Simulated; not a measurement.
# Nd2, PBE: a self-consistent calculation at fixed positions

Program: an electronic-structure code (development build), plane waves with its own PAW datasets. The cell is a known structure type with other elements put in, then strained and with its atoms displaced. It was generated, and needn't be a real material.

## Input

Lengths are in Å, energies in eV and positions fractional. Keys for the starting density, mixing and convergence are left out.

```yaml
crystal:
  lattice:
    - [3.660399, -0.006074, 0.000493]
    - [-1.835459, 3.188063, -0.015437]
    - [0.00078, -0.027739, 5.801614]
  atoms:
    - { symbol: Nd, position: [0.307943, 0.736378, 0.241528] }
    - { symbol: Nd, position: [0.649765, 0.376846, 0.775845] }
kpoints:
  mp_grid: { grid: [6, 6, 3], shift: [0.0, 0.5, 0.5] }
magnetization:
  spin_polarized: false
scf:
  occupations: { method: fermi_dirac }
  lower_state_search: "off"
hamiltonian:
  pseudopotentials: { kind: paw }
  xc: pbe
basis:
  ecutwfc: 420
```

## Result

- Free energy: -14658.7009 eV per cell, -7329.3504 eV per atom (its zero depends on the PAW datasets)
- Energy extrapolated to zero smearing: -14658.1628 eV per cell
- Valence electrons: 28
- k-points at the start of the run: 54
- Spin: not polarised

Electrons near each atom are the smooth valence density's integral over a sphere (radii in Å: Nd 1.40). The spheres may overlap, only waves up to 11 Å⁻¹ are summed, and the values aren't ionic charges.

| Atom | Electrons |
|---|---|
| Nd 1 | 11.58 |
| Nd 2 | 11.58 |

Long-wave Fourier components of the smooth valence density, as its integral over the cell times exp(-iG·r), in electrons:

| h k l | d, Å | Re | Im |
|---|---|---|---|
| 0 0 1 | 5.801 | 2.42 | -0.13 |
| 0 1 0 | 3.185 | -5.59 | 2.08 |
| 1 -1 0 | 3.178 | -7.28 | -3.87 |
| 1 0 0 | 3.169 | -6.56 | -0.88 |
| 0 0 2 | 2.901 | -12.0 | 1.32 |
| 0 1 -1 | 2.803 | -10.7 | 3.33 |
| 1 -1 1 | 2.793 | 7.90 | 3.66 |
| 1 0 -1 | 2.787 | 9.51 | 1.80 |
| 1 -1 -1 | 2.781 | -8.72 | -5.27 |
| 0 1 1 | 2.781 | 9.18 | -3.99 |
| 1 0 1 | 2.776 | -10.8 | -0.85 |
| 0 1 -2 | 2.155 | 1.72 | -0.43 |
| 1 -1 2 | 2.148 | 5.32 | 2.12 |
| 1 0 -2 | 2.145 | 4.82 | 1.19 |

This state isn't known to be the ground state.
